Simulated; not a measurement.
# S4La2, r2SCAN: a self-consistent calculation at fixed positions

Program: an electronic-structure code (development build), plane waves with its own PAW datasets. The cell is a known structure type with other elements put in, then strained and with its atoms displaced. It was generated, and needn't be a real material.

## Input

Lengths are in Å, energies in eV and positions fractional. Keys for the starting density, mixing and convergence are left out.

```yaml
crystal:
  lattice:
    - [4.178126, 0.047343, 0.035645]
    - [0.047343, 4.166449, -0.037062]
    - [0.072725, -0.075616, 8.47941]
  atoms:
    - { symbol: S, position: [0.01068, 0.014434, 0.00053] }
    - { symbol: S, position: [0.503865, 0.49903, 0.995672] }
    - { symbol: S, position: [0.488999, 0.000525, 0.621557] }
    - { symbol: S, position: [0.990198, 0.514174, 0.373553] }
    - { symbol: La, position: [0.503691, 0.012514, 0.275477] }
    - { symbol: La, position: [0.001591, 0.493711, 0.730973] }
kpoints:
  mp_grid: { grid: [4, 4, 2], shift: [0.5, 0.5, 0.5] }
magnetization:
  spin_polarized: false
scf:
  occupations: { method: fermi_dirac }
  lower_state_search: "off"
hamiltonian:
  pseudopotentials: { kind: paw }
  xc: r2scan
basis:
  ecutwfc: 500
```

## Result

- Free energy: -16164.4527 eV per cell, -2694.0754 eV per atom (its zero depends on the PAW datasets)
- Energy extrapolated to zero smearing: -16164.4165 eV per cell
- Valence electrons: 46
- k-points at the start of the run: 16
- Spin: not polarised

Electrons near each atom are the smooth valence density's integral over a sphere (radii in Å: S 1.32, La 1.40). The spheres may overlap, only waves up to 11 Å⁻¹ are summed, and the values aren't ionic charges.

| Atom | Electrons |
|---|---|
| S 1 | 5.12 |
| S 2 | 5.12 |
| S 3 | 5.35 |
| S 4 | 5.34 |
| La 5 | 8.06 |
| La 6 | 8.07 |

Long-wave Fourier components of the smooth valence density, as its integral over the cell times exp(-iG·r), in electrons:

| h k l | d, Å | Re | Im |
|---|---|---|---|
| 0 0 1 | 8.477 | 0.42 | 0.06 |
| 0 0 2 | 4.239 | -3.85 | 0.68 |
| 1 0 0 | 4.177 | 0.00 | -0.12 |
| 0 1 0 | 4.165 | -0.02 | -0.76 |
| 1 0 1 | 3.773 | 0.82 | 5.37 |
| 0 1 -1 | 3.765 | -0.36 | 5.23 |
| 1 0 -1 | 3.721 | -0.23 | -5.53 |
| 0 1 1 | 3.712 | -0.28 | -6.04 |
| 1 0 2 | 3.001 | -0.67 | 2.85 |
| 0 1 -2 | 2.998 | 0.45 | 3.53 |
| 1 1 0 | 2.984 | -8.12 | -0.28 |
| 1 0 -2 | 2.950 | 0.15 | -3.06 |
| 0 1 2 | 2.944 | 0.07 | -3.00 |
| 1 -1 0 | 2.916 | -7.65 | -0.62 |

This state isn't known to be the ground state.
